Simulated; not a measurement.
# S8Ga2La3Na, a composed functional: a self-consistent calculation at fixed positions

Program: an electronic-structure code (development build), plane waves with its own PAW datasets. The cell is a known structure type with other elements put in, at an estimated volume. It was generated, and needn't be a real material.

## Input

Lengths are in Å, energies in eV and positions fractional. Keys for the starting density, mixing and convergence are left out.

```yaml
crystal:
  lattice:
    - [7.843674, 0.0, 0.0]
    - [-3.921837, 6.792821, 0.0]
    - [0.0, 0.0, 6.321692]
  atoms:
    - { symbol: S, position: [0.33333, 0.66667, 0.76685] }
    - { symbol: S, position: [0.66667, 0.33333, 0.23315] }
    - { symbol: S, position: [0.65026, 0.82513, 0.23565] }
    - { symbol: S, position: [0.17487, 0.82513, 0.23565] }
    - { symbol: S, position: [0.17487, 0.34974, 0.23565] }
    - { symbol: S, position: [0.82513, 0.65026, 0.76435] }
    - { symbol: S, position: [0.82513, 0.17487, 0.76435] }
    - { symbol: S, position: [0.34974, 0.17487, 0.76435] }
    - { symbol: Ga, position: [0.33333, 0.66667, 0.39265] }
    - { symbol: Ga, position: [0.66667, 0.33333, 0.60735] }
    - { symbol: La, position: [0.5, 0.0, 0.0] }
    - { symbol: La, position: [0.0, 0.5, 0.0] }
    - { symbol: La, position: [0.5, 0.5, 0.0] }
    - { symbol: Na, position: [0.0, 0.0, 0.5] }
kpoints:
  mp_grid: { grid: [3, 3, 3], shift: [0.0, 0.0, 0.5] }
magnetization:
  spin_polarized: false
scf:
  occupations: { method: fermi_dirac }
  lower_state_search: "off"
hamiltonian:
  pseudopotentials: { kind: paw }
  xc: { exchange: { rpw86: 0.49, b88: 0.51 }, correlation: lyp }
basis:
  ecutwfc: 420
```

## Result

- Free energy: -35266.6169 eV per cell, -2519.0441 eV per atom (its zero depends on the PAW datasets)
- Energy extrapolated to zero smearing: -35266.6168 eV per cell
- Valence electrons: 116
- k-points at the start of the run: 7
- Spin: not polarised

Electrons near each atom are the smooth valence density's integral over a sphere (radii in Å: S 1.32, Ga 1.40, La 1.40, Na 1.40). The spheres may overlap, only waves up to 11 Å⁻¹ are summed, and the values aren't ionic charges.

| Atom | Electrons |
|---|---|
| S 1 | 5.56 |
| S 2 | 5.56 |
| S 3 | 5.48 |
| S 4 | 5.48 |
| S 5 | 5.48 |
| S 6 | 5.48 |
| S 7 | 5.48 |
| S 8 | 5.48 |
| Ga 9 | 12.13 |
| Ga 10 | 12.13 |
| La 11 | 8.46 |
| La 12 | 8.46 |
| La 13 | 8.46 |
| Na 14 | 8.22 |

Long-wave Fourier components of the smooth valence density, as its integral over the cell times exp(-iG·r), in electrons:

| h k l | d, Å | Re | Im |
|---|---|---|---|
| 1 0 0 | 6.793 | -14.1 | 0.00 |
| 0 1 0 | 6.793 | -14.1 | 0.00 |
| 1 -1 0 | 6.793 | -14.1 | 0.00 |
| 0 0 1 | 6.322 | 2.66 | 0.00 |
| 0 1 1 | 4.628 | 6.23 | 0.00 |
| 0 1 -1 | 4.628 | -19.0 | 0.00 |
| 1 0 1 | 4.628 | -19.0 | 0.00 |
| 1 0 -1 | 4.628 | 6.23 | 0.00 |
| 1 -1 1 | 4.628 | 6.23 | 0.00 |
| 1 -1 -1 | 4.628 | -19.0 | 0.00 |
| 1 1 0 | 3.922 | 21.8 | 0.00 |
| 2 -1 0 | 3.922 | 21.8 | 0.00 |
| 1 -2 0 | 3.922 | 21.8 | 0.00 |
| 2 0 0 | 3.396 | -0.88 | 0.00 |

This state isn't known to be the ground state.
